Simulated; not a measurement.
# Cu8Ba2S6, a composed functional +U: a self-consistent calculation at fixed positions

Program: an electronic-structure code (development build), plane waves with its own PAW datasets. The cell is strained, with displaced atoms. It was generated, and needn't be a real material.

## Input

Lengths are in Å, energies in eV and positions fractional. Keys for the starting density, mixing and convergence are left out.

```yaml
crystal:
  lattice:
    - [3.990795, -0.017258, 0.001127]
    - [2.024875, -6.866727, -0.004653]
    - [-0.002881, -0.007806, -10.213918]
  atoms:
    - { symbol: Cu, position: [0.123362, 0.760721, 0.467502] }
    - { symbol: Cu, position: [0.892591, 0.22454, 0.972856] }
    - { symbol: Cu, position: [0.86712, 0.235541, 0.530954] }
    - { symbol: Cu, position: [0.090649, 0.788088, 0.03763] }
    - { symbol: Ba, position: [0.239578, 0.527878, 0.757435] }
    - { symbol: Ba, position: [0.744923, 0.477181, 0.245129] }
    - { symbol: S, position: [0.070998, 0.863885, 0.260948] }
    - { symbol: S, position: [0.93251, 0.126401, 0.735201] }
    - { symbol: S, position: [0.664818, 0.701776, 0.566352] }
    - { symbol: S, position: [0.37449, 0.29524, 0.052207] }
    - { symbol: S, position: [0.362195, 0.28352, 0.454574] }
    - { symbol: S, position: [0.6671, 0.695955, 0.9324] }
    - { symbol: Cu, position: [0.499333, 0.007497, 0.625681] }
    - { symbol: Cu, position: [0.453476, 0.993572, 0.128156] }
    - { symbol: Cu, position: [0.51285, 0.983333, 0.367282] }
    - { symbol: Cu, position: [0.511339, 0.015248, 0.875791] }
kpoints:
  mp_grid: { grid: [5, 3, 2], shift: [0.0, 0.5, 0.5] }
magnetization:
  spin_polarized: false
scf:
  occupations: { method: fermi_dirac }
  lower_state_search: "off"
hamiltonian:
  pseudopotentials: { kind: paw }
  xc: { exchange: { slater: 0.23, rpw86: 0.77 }, correlation: lda }
  hubbard:
    projectors: all-electron-ortho-atomic
    sites: [{ species: Cu, l: d, u_eff: 5.83 }]
basis:
  ecutwfc: 420
```

## Result

- Free energy: -70766.4269 eV per cell, -4422.9017 eV per atom (its zero depends on the PAW datasets)
- Energy extrapolated to zero smearing: -70766.4268 eV per cell
- Valence electrons: 208
- k-points at the start of the run: 15
- Spin: not polarised

Electrons near each atom are the smooth valence density's integral over a sphere (radii in Å: Cu 1.40, Ba 1.40, S 1.32). The spheres may overlap, only waves up to 11 Å⁻¹ are summed, and the values aren't ionic charges.

| Atom | Electrons |
|---|---|
| Cu 1 | 18.87 |
| Cu 2 | 18.85 |
| Cu 3 | 19.09 |
| Cu 4 | 18.70 |
| Ba 5 | 7.43 |
| Ba 6 | 7.38 |
| S 7 | 5.56 |
| S 8 | 5.54 |
| S 9 | 5.60 |
| S 10 | 5.64 |
| S 11 | 5.68 |
| S 12 | 5.54 |
| Cu 13 | 18.85 |
| Cu 14 | 18.72 |
| Cu 15 | 18.76 |
| Cu 16 | 18.67 |

Eigenvalues of the Hubbard occupation matrices (for one spin):

- Cu 1 3d: 0.98 0.98 0.99 0.99 1.00
- Cu 2 3d: 0.98 0.98 0.99 0.99 1.00
- Cu 3 3d: 0.97 0.98 0.99 0.99 0.99
- Cu 4 3d: 0.98 0.98 0.99 0.99 1.00
- Cu 13 3d: 0.98 0.99 0.99 0.99 0.99
- Cu 14 3d: 0.98 0.99 0.99 0.99 1.00
- Cu 15 3d: 0.98 0.99 0.99 0.99 0.99
- Cu 16 3d: 0.98 0.99 0.99 0.99 0.99

Long-wave Fourier components of the smooth valence density, as its integral over the cell times exp(-iG·r), in electrons:

| h k l | d, Å | Re | Im |
|---|---|---|---|
| 0 0 1 | 10.214 | 0.11 | -1.01 |
| 0 1 0 | 6.858 | 67.2 | 0.05 |
| 0 1 1 | 5.698 | 18.7 | -3.19 |
| 0 1 -1 | 5.690 | -12.6 | -0.11 |
| 0 0 2 | 5.107 | 52.3 | -2.11 |
| 0 1 2 | 4.099 | 6.45 | -4.36 |
| 0 1 -2 | 4.093 | 9.50 | -1.51 |
| 1 1 0 | 3.841 | -15.5 | -0.12 |
| 1 0 0 | 3.823 | -17.1 | 0.69 |
| 1 1 -1 | 3.595 | -0.49 | -1.12 |
| 1 1 1 | 3.595 | -1.34 | -3.77 |
| 1 0 -1 | 3.582 | 12.2 | -1.74 |
| 1 0 1 | 3.579 | -6.06 | -2.75 |
| 0 2 0 | 3.429 | -1.23 | 0.45 |

This state isn't known to be the ground state.
